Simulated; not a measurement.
# Dy2Ni4, a composed functional: a self-consistent calculation at fixed positions

Program: an electronic-structure code (development build), plane waves with its own PAW datasets. The cell is a known structure type with other elements put in, at an estimated volume. It was generated, and needn't be a real material.

## Input

Lengths are in Å, energies in eV and positions fractional. Keys for the starting density, mixing and convergence are left out.

```yaml
crystal:
  lattice:
    - [0.0, 3.586467, 3.586467]
    - [3.586467, 0.0, 3.586467]
    - [3.586467, 3.586467, 0.0]
  atoms:
    - { symbol: Dy, position: [0.0, 0.0, 0.0] }
    - { symbol: Dy, position: [0.25, 0.25, 0.25] }
    - { symbol: Ni, position: [0.625, 0.625, 0.625] }
    - { symbol: Ni, position: [0.125, 0.625, 0.625] }
    - { symbol: Ni, position: [0.625, 0.625, 0.125] }
    - { symbol: Ni, position: [0.625, 0.125, 0.625] }
kpoints:
  mp_grid: { grid: [3, 3, 3], shift: [0, 0, 0] }
magnetization:
  spin_polarized: false
scf:
  occupations: { method: fermi_dirac }
hamiltonian:
  pseudopotentials: { kind: paw }
  xc:
    exchange: pbe
    correlation: pbe
    exx: { coeff: 0.214, omega: 0.144 }
basis:
  ecutwfc: 420
```

## Result

The hybrid ran on the mesh above. Its free energy and density were then corrected to a 4×4×4 mesh, by adding the change that a PBE run showed between the two meshes.

- Free energy: -44553.8165 eV per cell, -7425.6361 eV per atom (its zero depends on the PAW datasets)
- Valence electrons: 112
- Spin: not polarised

Electrons near each atom are the smooth valence density's integral over a sphere (radii in Å: Dy 1.40, Ni 1.38). The spheres may overlap, only waves up to 11 Å⁻¹ are summed, and the values aren't ionic charges.

| Atom | Electrons |
|---|---|
| Dy 1 | 18.04 |
| Dy 2 | 18.04 |
| Ni 3 | 17.79 |
| Ni 4 | 17.79 |
| Ni 5 | 17.79 |
| Ni 6 | 17.79 |

Long-wave Fourier components of the smooth valence density, as its integral over the cell times exp(-iG·r), in electrons:

| h k l | d, Å | Re | Im |
|---|---|---|---|
| 0 0 1 | 4.141 | -6.61 | 6.61 |
| 0 1 0 | 4.141 | -6.61 | 6.61 |
| 1 0 0 | 4.141 | -6.61 | 6.61 |
| 1 1 1 | 4.141 | -6.61 | -6.61 |
| 0 1 -1 | 2.536 | 22.2 | 0.00 |
| 1 0 -1 | 2.536 | 22.2 | 0.00 |
| 1 1 2 | 2.536 | 22.2 | 0.00 |
| 1 -1 0 | 2.536 | 22.2 | 0.00 |
| 1 2 1 | 2.536 | 22.2 | 0.00 |
| 2 1 1 | 2.536 | 22.2 | 0.00 |
| 0 1 2 | 2.163 | 25.3 | 25.3 |
| 0 2 1 | 2.163 | 25.3 | 25.3 |
| 1 0 2 | 2.163 | 25.3 | 25.3 |
| 1 1 -1 | 2.163 | 25.4 | -25.4 |

This state isn't known to be the ground state.
